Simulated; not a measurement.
# CdSe, a composed functional: a self-consistent calculation at fixed positions

Program: an electronic-structure code (development build), plane waves with its own PAW datasets. The cell is a known structure type with other elements put in, then strained and with its atoms displaced. It was generated, and needn't be a real material.

## Input

Lengths are in Å, energies in eV and positions fractional. Keys for the starting density, mixing and convergence are left out.

```yaml
crystal:
  lattice:
    - [0.014697, 2.94317, 2.991859]
    - [3.153092, -0.068013, 3.074568]
    - [3.06858, 2.941368, 0.016498]
  atoms:
    - { symbol: Cd, position: [0.945289, 0.055091, 0.037387] }
    - { symbol: Se, position: [0.255455, 0.297451, 0.257527] }
kpoints:
  mp_grid: { grid: [3, 3, 3], shift: [0, 0, 0] }
magnetization:
  spin_polarized: false
scf:
  occupations: { method: fermi_dirac }
hamiltonian:
  pseudopotentials: { kind: paw }
  xc: { preset: r2scan0, exx: 0.149 }
basis:
  ecutwfc: 500
```

## Result

The hybrid ran on the mesh above. Its free energy and density were then corrected to a 5×5×5 mesh, by adding the change that an r2SCAN run showed between the two meshes.

- Free energy: -13747.1104 eV per cell, -6873.5552 eV per atom (its zero depends on the PAW datasets)
- Valence electrons: 36
- k-points at the start of the run: 14
- Spin: not polarised

Electrons near each atom are the smooth valence density's integral over a sphere (radii in Å: Cd 1.40, Se 1.40). The spheres may overlap, only waves up to 11 Å⁻¹ are summed, and the values aren't ionic charges.

| Atom | Electrons |
|---|---|
| Cd 1 | 18.77 |
| Se 2 | 15.19 |

Long-wave Fourier components of the smooth valence density, as its integral over the cell times exp(-iG·r), in electrons:

| h k l | d, Å | Re | Im |
|---|---|---|---|
| 0 1 0 | 3.593 | 10.5 | -16.7 |
| 1 1 1 | 3.486 | 18.7 | 7.65 |
| 1 0 0 | 3.466 | 13.4 | -6.99 |
| 0 0 1 | 3.465 | 13.7 | -15.3 |
| 0 1 1 | 3.102 | 0.99 | -3.78 |
| 1 1 0 | 3.023 | 3.17 | 3.55 |
| 1 0 1 | 2.975 | 2.51 | 2.35 |
| 1 2 1 | 2.200 | 15.3 | -11.0 |
| 1 -1 0 | 2.172 | 16.0 | 8.72 |
| 0 1 -1 | 2.144 | 18.1 | -3.17 |
| 1 0 -1 | 2.131 | 16.6 | 5.61 |
| 1 1 2 | 2.123 | 16.4 | -7.95 |
| 2 1 1 | 2.098 | 17.2 | -2.19 |
| 0 2 1 | 1.891 | 9.54 | -1.08 |

This state isn't known to be the ground state.
